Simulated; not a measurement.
# CuC2N2S2, r2SCAN: a self-consistent calculation at fixed positions

Program: an electronic-structure code (development build), plane waves with its own PAW datasets. The cell is disordered. It was generated, and needn't be a real material.

## Input

Lengths are in Å, energies in eV and positions fractional. Keys for the starting density, mixing and convergence are left out.

```yaml
crystal:
  lattice:
    - [4.654458, -0.938714, -0.266091]
    - [-0.326438, 5.058852, 0.45591]
    - [0.120211, 0.649421, 5.570565]
  atoms:
    - { symbol: Cu, position: [0.817099, 0.197847, 0.297129] }
    - { symbol: C, position: [0.195398, 0.548492, 0.925609] }
    - { symbol: C, position: [0.553608, 0.968053, 0.767175] }
    - { symbol: "N", position: [0.005295, 0.934826, 0.968235] }
    - { symbol: "N", position: [0.249643, 0.269794, 0.652539] }
    - { symbol: S, position: [0.765239, 0.60242, 0.620473] }
    - { symbol: S, position: [0.277664, 0.724115, 0.339391] }
kpoints:
  mp_grid: { grid: [4, 4, 4], shift: [0.5, 0.0, 0.5] }
magnetization:
  spin_polarized: false
scf:
  occupations: { method: fermi_dirac, width: 0.0482 }
  lower_state_search: "off"
hamiltonian:
  pseudopotentials: { kind: paw }
  xc: r2scan
basis:
  ecutwfc: 500
```

## Result

- Free energy: -9691.3232 eV per cell, -1384.4747 eV per atom (its zero depends on the PAW datasets)
- Energy extrapolated to zero smearing: -9691.3019 eV per cell
- Valence electrons: 49
- k-points at the start of the run: 32
- Spin: not polarised

Electrons near each atom are the smooth valence density's integral over a sphere (radii in Å: Cu 1.40, C 1.06, N 1.02, S 1.32). The spheres may overlap, only waves up to 11 Å⁻¹ are summed, and the values aren't ionic charges.

| Atom | Electrons |
|---|---|
| Cu 1 | 17.76 |
| C 2 | 2.89 |
| C 3 | 2.87 |
| N 4 | 4.13 |
| N 5 | 4.15 |
| S 6 | 4.80 |
| S 7 | 4.82 |

Long-wave Fourier components of the smooth valence density, as the integral over the cell of the density times exp(-iG·r), in electrons:

| h k l | d, Å | Re | Im |
|---|---|---|---|
| 0 0 1 | 5.493 | -5.75 | -8.03 |
| 0 1 0 | 4.815 | 4.79 | -10.2 |
| 1 0 0 | 4.587 | 8.86 | 9.06 |
| 0 1 1 | 4.031 | -8.38 | 0.86 |
| 1 -1 0 | 3.855 | -9.72 | 11.4 |
| 1 0 -1 | 3.528 | -9.60 | 1.83 |
| 1 0 1 | 3.514 | 14.1 | -11.4 |
| 1 -1 -1 | 3.422 | -7.18 | -16.5 |
| 0 1 -1 | 3.315 | 12.7 | 9.72 |
| 1 1 0 | 2.961 | 12.8 | 0.64 |
| 1 -1 1 | 2.943 | 12.8 | 11.9 |
| 0 0 2 | 2.747 | -11.3 | 7.90 |
| 1 1 1 | 2.744 | -1.86 | -15.6 |
| 0 1 2 | 2.615 | -0.59 | 15.8 |

This state isn't known to be the ground state.
